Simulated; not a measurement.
# Mo2Rh6, PBE: a self-consistent calculation at fixed positions

Program: an electronic-structure code (development build), plane waves with its own PAW datasets. The cell is a slab in vacuum. It was generated, and needn't be a real material.

## Input

Lengths are in Å, energies in eV and positions fractional. Keys for the starting density, mixing and convergence are left out.

```yaml
crystal:
  lattice:
    - [5.559314, 0.0, 0.0]
    - [2.826581, -6.441524, 0.0]
    - [0.0, 0.0, 10.442354]
  atoms:
    - { symbol: Mo, position: [0.498597, 0.06558, 0.177938] }
    - { symbol: Mo, position: [0.768204, 0.485458, 0.09974] }
    - { symbol: Rh, position: [0.82365, 0.792983, 0.023356] }
    - { symbol: Rh, position: [0.865905, 0.728791, 0.283335] }
    - { symbol: Rh, position: [0.994285, 0.127182, 0.193043] }
    - { symbol: Rh, position: [0.388197, 0.800734, 0.28617] }
    - { symbol: Rh, position: [0.382914, 0.787703, 0.016275] }
    - { symbol: Rh, position: [0.279624, 0.510943, 0.150497] }
kpoints:
  mp_grid: { grid: [4, 3, 1], shift: [0.0, 0.5, 0.0] }
magnetization:
  spin_polarized: false
scf:
  occupations: { method: fermi_dirac }
  lower_state_search: "off"
hamiltonian:
  pseudopotentials: { kind: paw }
  xc: pbe
basis:
  ecutwfc: 420
```

## Result

- Free energy: -48317.7918 eV per cell, -6039.7240 eV per atom (its zero depends on the PAW datasets)
- Energy extrapolated to zero smearing: -48317.5228 eV per cell
- Valence electrons: 130
- k-points at the start of the run: 7
- Spin: not polarised

Electrons near each atom are the smooth valence density's integral over a sphere (radii in Å: Mo 1.40, Rh 1.40). The spheres may overlap, only waves up to 11 Å⁻¹ are summed, and the values aren't ionic charges.

| Atom | Electrons |
|---|---|
| Mo 1 | 12.43 |
| Mo 2 | 12.54 |
| Rh 3 | 16.22 |
| Rh 4 | 16.10 |
| Rh 5 | 16.05 |
| Rh 6 | 16.17 |
| Rh 7 | 16.16 |
| Rh 8 | 16.10 |

Long-wave Fourier components of the smooth valence density, as its integral over the cell times exp(-iG·r), in electrons:

| h k l | d, Å | Re | Im |
|---|---|---|---|
| 0 0 1 | 10.442 | 57.0 | -84.0 |
| 0 1 0 | 6.441 | 4.82 | 43.1 |
| 0 1 1 | 5.482 | 14.6 | 12.2 |
| 0 1 -1 | 5.482 | -20.5 | 20.1 |
| 0 0 2 | 5.221 | -17.1 | -37.7 |
| 1 1 0 | 5.118 | -6.85 | -11.1 |
| 1 0 0 | 5.091 | -3.86 | 1.99 |
| 1 1 1 | 4.596 | -6.80 | -0.19 |
| 1 1 -1 | 4.596 | 4.10 | -7.57 |
| 1 0 1 | 4.576 | -6.12 | 2.82 |
| 1 0 -1 | 4.576 | -1.84 | 4.12 |
| 0 1 2 | 4.056 | -20.4 | 18.3 |
| 0 1 -2 | 4.056 | 6.29 | 2.34 |
| 1 1 2 | 3.655 | 1.79 | -3.67 |

This state isn't known to be the ground state.
